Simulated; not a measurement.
# Cd2Se4O10, r2SCAN: a self-consistent calculation at fixed positions

Program: an electronic-structure code (development build), plane waves with its own PAW datasets. The cell is a slab in vacuum. It was generated, and needn't be a real material.

## Input

Lengths are in Å, energies in eV and positions fractional. Keys for the starting density, mixing and convergence are left out.

```yaml
crystal:
  lattice:
    - [7.082318, 0.0, 0.0]
    - [-2.143288, -6.751463, 0.0]
    - [0.0, 0.0, 21.21344621]
  atoms:
    - { symbol: Cd, position: [0.504925, 0.686119, 0.44212459] }
    - { symbol: Cd, position: [0.903903, 0.69897, 0.5701443] }
    - { symbol: Se, position: [0.376704, 0.626987, 0.59742764] }
    - { symbol: Se, position: [0.971008, 0.264131, 0.53631511] }
    - { symbol: Se, position: [0.03907, 0.741642, 0.40257237] }
    - { symbol: Se, position: [0.431722, 0.137469, 0.47620276] }
    - { symbol: O, position: [0.264677, 0.804403, 0.58372031] }
    - { symbol: O, position: [0.825297, 0.355229, 0.56001984] }
    - { symbol: O, position: [0.158864, 0.596592, 0.43601359] }
    - { symbol: O, position: [0.565802, 0.986569, 0.4464595] }
    - { symbol: O, position: [0.560939, 0.67764, 0.54785583] }
    - { symbol: O, position: [0.937325, 0.035507, 0.58085965] }
    - { symbol: O, position: [0.853887, 0.726835, 0.46211941] }
    - { symbol: O, position: [0.485279, 0.333884, 0.42320412] }
    - { symbol: O, position: [0.22285, 0.364983, 0.5785191] }
    - { symbol: O, position: [0.177689, 0.987656, 0.44858603] }
kpoints:
  mp_grid: { grid: [3, 3, 1], shift: [0.0, 0.0, 0.0] }
magnetization:
  spin_polarized: false
scf:
  occupations: { method: fermi_dirac }
hamiltonian:
  pseudopotentials: { kind: paw }
  xc: r2scan
basis:
  ecutwfc: 500
efield:
  axis: 3
  dipole_correction: true
```

## Result

- Free energy: -44118.6727 eV per cell, -2757.4170 eV per atom (its zero depends on the PAW datasets)
- Energy extrapolated to zero smearing: -44118.6727 eV per cell
- Valence electrons: 164
- k-points at the start of the run: 5
- Spin: not polarised

Electrons near each atom are the smooth valence density's integral over a sphere (radii in Å: Cd 1.40, Se 1.40, O 0.95). The spheres may overlap, only waves up to 11 Å⁻¹ are summed, and the values aren't ionic charges.

| Atom | Electrons |
|---|---|
| Cd 1 | 18.60 |
| Cd 2 | 18.40 |
| Se 3 | 16.58 |
| Se 4 | 16.98 |
| Se 5 | 15.92 |
| Se 6 | 15.96 |
| O 7 | 5.68 |
| O 8 | 6.10 |
| O 9 | 5.73 |
| O 10 | 5.73 |
| O 11 | 5.84 |
| O 12 | 5.61 |
| O 13 | 5.63 |
| O 14 | 5.64 |
| O 15 | 5.65 |
| O 16 | 5.63 |

Long-wave Fourier components of the smooth valence density, as its integral over the cell times exp(-iG·r), in electrons:

| h k l | d, Å | Re | Im |
|---|---|---|---|
| 0 0 1 | 21.213 | -148 | 4.99 |
| 0 0 2 | 10.607 | 106 | -7.69 |
| 0 0 3 | 7.071 | -49.8 | 6.77 |
| 0 1 0 | 6.752 | -14.4 | 38.1 |
| 1 0 0 | 6.750 | 2.65 | -11.7 |
| 0 1 1 | 6.434 | 14.7 | -38.6 |
| 0 1 -1 | 6.434 | 8.44 | -24.3 |
| 1 0 1 | 6.433 | -3.12 | 16.7 |
| 1 0 -1 | 6.433 | 0.39 | 1.30 |
| 1 -1 0 | 5.716 | 1.18 | -0.18 |
| 0 1 2 | 5.696 | -9.99 | 26.4 |
| 0 1 -2 | 5.696 | 1.97 | 1.49 |
| 1 0 2 | 5.695 | 2.43 | -18.6 |
| 1 0 -2 | 5.695 | -6.38 | 14.5 |

This state isn't known to be the ground state.
